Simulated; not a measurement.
# Cd2Ba4, r2SCAN: a self-consistent calculation at fixed positions

Program: an electronic-structure code (development build), plane waves with its own PAW datasets. The cell is a crystal's, with a point defect. It was generated, and needn't be a real material.

## Input

Lengths are in Å, energies in eV and positions fractional. Keys for the starting density, mixing and convergence are left out.

```yaml
crystal:
  lattice:
    - [-2.176657, 2.121271, 7.655069]
    - [4.312418, -0.015768, -0.007062]
    - [-0.031537, 8.61047, -0.044104]
  atoms:
    - { symbol: Cd, position: [0.00426, 0.984302, 0.997635] }
    - { symbol: Ba, position: [0.982581, 0.002887, 0.518951] }
    - { symbol: Cd, position: [0.732961, 0.302908, 0.275306] }
    - { symbol: Ba, position: [0.748928, 0.430752, 0.809715] }
    - { symbol: Ba, position: [0.247006, 0.601978, 0.198744] }
    - { symbol: Ba, position: [0.253793, 0.604133, 0.678817] }
kpoints:
  mp_grid: { grid: [3, 4, 2], shift: [0.5, 0.0, 0.0] }
magnetization:
  spin_polarized: false
scf:
  occupations: { method: fermi_dirac }
  lower_state_search: "off"
hamiltonian:
  pseudopotentials: { kind: paw }
  xc: r2scan
basis:
  ecutwfc: 500
```

## Result

- Free energy: -40393.0196 eV per cell, -6732.1699 eV per atom (its zero depends on the PAW datasets)
- Energy extrapolated to zero smearing: -40392.8918 eV per cell
- Valence electrons: 80
- k-points at the start of the run: 14
- Spin: not polarised

Electrons near each atom are the smooth valence density's integral over a sphere (radii in Å: Cd 1.40, Ba 1.40). The spheres may overlap, only waves up to 11 Å⁻¹ are summed, and the values aren't ionic charges.

| Atom | Electrons |
|---|---|
| Cd 1 | 18.69 |
| Ba 2 | 7.48 |
| Cd 3 | 18.57 |
| Ba 4 | 7.39 |
| Ba 5 | 7.35 |
| Ba 6 | 7.38 |

Long-wave Fourier components of the smooth valence density, as its integral over the cell times exp(-iG·r), in electrons:

| h k l | d, Å | Re | Im |
|---|---|---|---|
| 0 0 1 | 8.311 | 9.58 | -9.91 |
| 1 0 0 | 7.662 | 24.8 | 10.8 |
| 1 0 1 | 6.551 | 21.5 | 2.25 |
| 1 0 -1 | 5.018 | 0.67 | -3.45 |
| 0 0 2 | 4.156 | -5.42 | 0.61 |
| 1 -1 0 | 4.155 | -1.96 | -4.59 |
| 0 1 0 | 4.147 | 2.82 | -9.57 |
| 1 0 2 | 4.133 | 7.04 | -12.7 |
| 2 0 1 | 3.887 | 8.14 | 9.95 |
| 1 -1 1 | 3.836 | 10.0 | 9.44 |
| 2 0 0 | 3.831 | -9.32 | -3.07 |
| 0 1 1 | 3.811 | -2.20 | 4.79 |
| 0 1 -1 | 3.619 | 22.6 | 0.75 |
| 1 -1 -1 | 3.607 | 14.9 | -16.0 |

This state isn't known to be the ground state.
